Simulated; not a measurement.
# PdSb2F12, r2SCAN +U: a self-consistent calculation at fixed positions

Program: an electronic-structure code (development build), plane waves with its own PAW datasets. The cell is a known structure type with other elements put in, at an estimated volume. It was generated, and needn't be a real material.

## Input

Lengths are in Å, energies in eV and positions fractional. Keys for the starting density, mixing and convergence are left out.

```yaml
crystal:
  lattice:
    - [5.13495623, 0.0, 0.0]
    - [2.24639583, 4.88176642, 0.0]
    - [0.14759021, 2.26551405, 8.32535221]
  atoms:
    - { symbol: Pd, position: [0.5, 0.5, 0.5] }
    - { symbol: Sb, position: [0.73221, 0.01298, 0.234] }
    - { symbol: Sb, position: [0.26779, 0.98702, 0.766] }
    - { symbol: F, position: [0.3479, 0.2279, 0.2258] }
    - { symbol: F, position: [0.6521, 0.7721, 0.7742] }
    - { symbol: F, position: [0.7739, 0.2253, 0.3719] }
    - { symbol: F, position: [0.2261, 0.7747, 0.6281] }
    - { symbol: F, position: [0.6906, 0.773, 0.1338] }
    - { symbol: F, position: [0.3094, 0.227, 0.8662] }
    - { symbol: F, position: [0.7935, 0.2401, 0.0606] }
    - { symbol: F, position: [0.2065, 0.7599, 0.9394] }
    - { symbol: F, position: [0.6922, 0.7728, 0.431] }
    - { symbol: F, position: [0.3078, 0.2272, 0.569] }
    - { symbol: F, position: [0.1209, 0.792, 0.2899] }
    - { symbol: F, position: [0.8791, 0.208, 0.7101] }
kpoints:
  mp_grid: { grid: [4, 4, 2], shift: [0.5, 0.5, 0.0] }
magnetization:
  spin_polarized: false
scf:
  occupations: { method: fermi_dirac, width: 0.0558 }
  lower_state_search: "off"
hamiltonian:
  pseudopotentials: { kind: paw }
  xc: r2scan
  hubbard:
    projectors: all-electron-ortho-atomic
    sites: [{ species: Pd, l: d, u_eff: 3.97 }]
basis:
  ecutwfc: 500
```

## Result

- Free energy: -29697.5682 eV per cell, -1979.8379 eV per atom (its zero depends on the PAW datasets)
- Energy extrapolated to zero smearing: -29697.5682 eV per cell
- Valence electrons: 132
- k-points at the start of the run: 16
- Spin: not polarised

Electrons near each atom are the smooth valence density's integral over a sphere (radii in Å: Pd 1.40, Sb 1.40, F 0.96). The spheres may overlap, only waves up to 11 Å⁻¹ are summed, and the values aren't ionic charges.

| Atom | Electrons |
|---|---|
| Pd 1 | 16.97 |
| Sb 2 | 14.91 |
| Sb 3 | 14.91 |
| F 4 | 6.80 |
| F 5 | 6.80 |
| F 6 | 6.79 |
| F 7 | 6.79 |
| F 8 | 6.81 |
| F 9 | 6.81 |
| F 10 | 6.80 |
| F 11 | 6.80 |
| F 12 | 6.79 |
| F 13 | 6.79 |
| F 14 | 6.81 |
| F 15 | 6.81 |

Eigenvalues of the Hubbard occupation matrices (for one spin):

- Pd 1 4d: 0.26 0.98 0.99 0.99 0.99

Long-wave Fourier components of the smooth valence density, as its integral over the cell times exp(-iG·r), in electrons:

| h k l | d, Å | Re | Im |
|---|---|---|---|
| 0 0 1 | 8.325 | -15.2 | 0.00 |
| 0 1 0 | 4.710 | 19.3 | 0.00 |
| 0 1 1 | 4.657 | 13.6 | 0.00 |
| 1 0 0 | 4.643 | -18.8 | 0.00 |
| 1 1 0 | 4.368 | 13.3 | 0.00 |
| 1 0 -1 | 4.234 | -16.2 | 0.00 |
| 0 0 2 | 4.163 | -14.5 | 0.00 |
| 1 1 1 | 4.135 | 16.1 | 0.00 |
| 1 0 1 | 3.897 | 41.0 | 0.00 |
| 0 1 -1 | 3.704 | 14.8 | 0.00 |
| 1 1 -1 | 3.647 | -38.8 | 0.00 |
| 0 1 2 | 3.627 | -38.2 | 0.00 |
| 1 1 2 | 3.272 | 15.5 | 0.00 |
| 1 0 -2 | 3.261 | -14.6 | 0.00 |

This state isn't known to be the ground state.
